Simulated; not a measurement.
# GaOs7Ni6, r2SCAN: a self-consistent calculation at fixed positions

Program: an electronic-structure code (development build), plane waves with its own PAW datasets. The system is an isolated atom, molecule or cluster in a periodic box.

## Input

Lengths are in Å, energies in eV and positions fractional. Keys for the starting density, mixing and convergence are left out.

```yaml
crystal:
  lattice:
    - [13.914412, 0.0, 0.0]
    - [0.0, 13.444018, 0.0]
    - [0.0, 0.0, 13.541843]
  atoms:
    - { symbol: Ga, position: [0.496868427, 0.500444618, 0.507341479] }
    - { symbol: Os, position: [0.421288697, 0.661129344, 0.562266768] }
    - { symbol: Os, position: [0.388235688, 0.464080537, 0.646873099] }
    - { symbol: Ni, position: [0.532816871, 0.698022774, 0.41750879] }
    - { symbol: Os, position: [0.574366804, 0.338443491, 0.441980268] }
    - { symbol: Ni, position: [0.480655556, 0.418505481, 0.299795772] }
    - { symbol: Os, position: [0.609118017, 0.541681166, 0.355751855] }
    - { symbol: Ni, position: [0.708231487, 0.462483834, 0.49721447] }
    - { symbol: Ni, position: [0.518917486, 0.581559461, 0.700204228] }
    - { symbol: Os, position: [0.596967257, 0.423786161, 0.642091199] }
    - { symbol: Ni, position: [0.466360628, 0.301977226, 0.587714876] }
    - { symbol: Os, position: [0.401174729, 0.578223256, 0.363719997] }
    - { symbol: Ni, position: [0.291768513, 0.539473073, 0.50733741] }
    - { symbol: Os, position: [0.628509192, 0.6210855, 0.555432145] }
kpoints:
  mp_grid: { grid: [1, 1, 1], shift: [0.0, 0.0, 0.0] }
magnetization:
  spin_polarized: false
scf:
  occupations: { method: fermi_dirac, width: 0.0414 }
  lower_state_search: "off"
hamiltonian:
  pseudopotentials: { kind: paw }
  xc: r2scan
total_charge: 1
basis:
  ecutwfc: 500
```

## Result

- Free energy: -118598.9367 eV per cell, -8471.3526 eV per atom (its zero depends on the PAW datasets)
- Energy extrapolated to zero smearing: -118598.7936 eV per cell
- Valence electrons: 232
- k-points at the start of the run: 1
- Spin: not polarised

Electrons near each atom are the smooth valence density's integral over a sphere (radii in Å: Ga 1.40, Os 1.40, Ni 1.38). The spheres may overlap, only waves up to 11 Å⁻¹ are summed, and the values aren't ionic charges.

| Atom | Electrons |
|---|---|
| Ga 1 | 12.64 |
| Os 2 | 14.56 |
| Os 3 | 14.59 |
| Ni 4 | 17.49 |
| Os 5 | 14.51 |
| Ni 6 | 17.28 |
| Os 7 | 14.51 |
| Ni 8 | 17.40 |
| Ni 9 | 17.49 |
| Os 10 | 14.55 |
| Ni 11 | 17.29 |
| Os 12 | 14.54 |
| Ni 13 | 17.32 |
| Os 14 | 14.57 |

Long-wave Fourier components of the smooth valence density, as its integral over the cell times exp(-iG·r), in electrons:

| h k l | d, Å | Re | Im |
|---|---|---|---|
| 1 0 0 | 13.914 | -179 | 10.2 |
| 0 0 1 | 13.542 | -171 | 7.81 |
| 0 1 0 | 13.444 | -174 | 11.7 |
| 1 0 1 | 9.705 | 130 | -14.8 |
| 1 0 -1 | 9.705 | 122 | -4.01 |
| 1 1 0 | 9.668 | 135 | -14.8 |
| 1 -1 0 | 9.668 | 121 | 0.58 |
| 0 1 1 | 9.541 | 129 | -16.6 |
| 0 1 -1 | 9.541 | 121 | -5.01 |
| 1 1 1 | 7.869 | -97.8 | 15.6 |
| 1 1 -1 | 7.869 | -89.0 | 11.8 |
| 1 -1 1 | 7.869 | -77.4 | 5.30 |
| 1 -1 -1 | 7.869 | -79.1 | -6.53 |
| 2 0 0 | 6.957 | 77.0 | -12.9 |

This state isn't known to be the ground state.
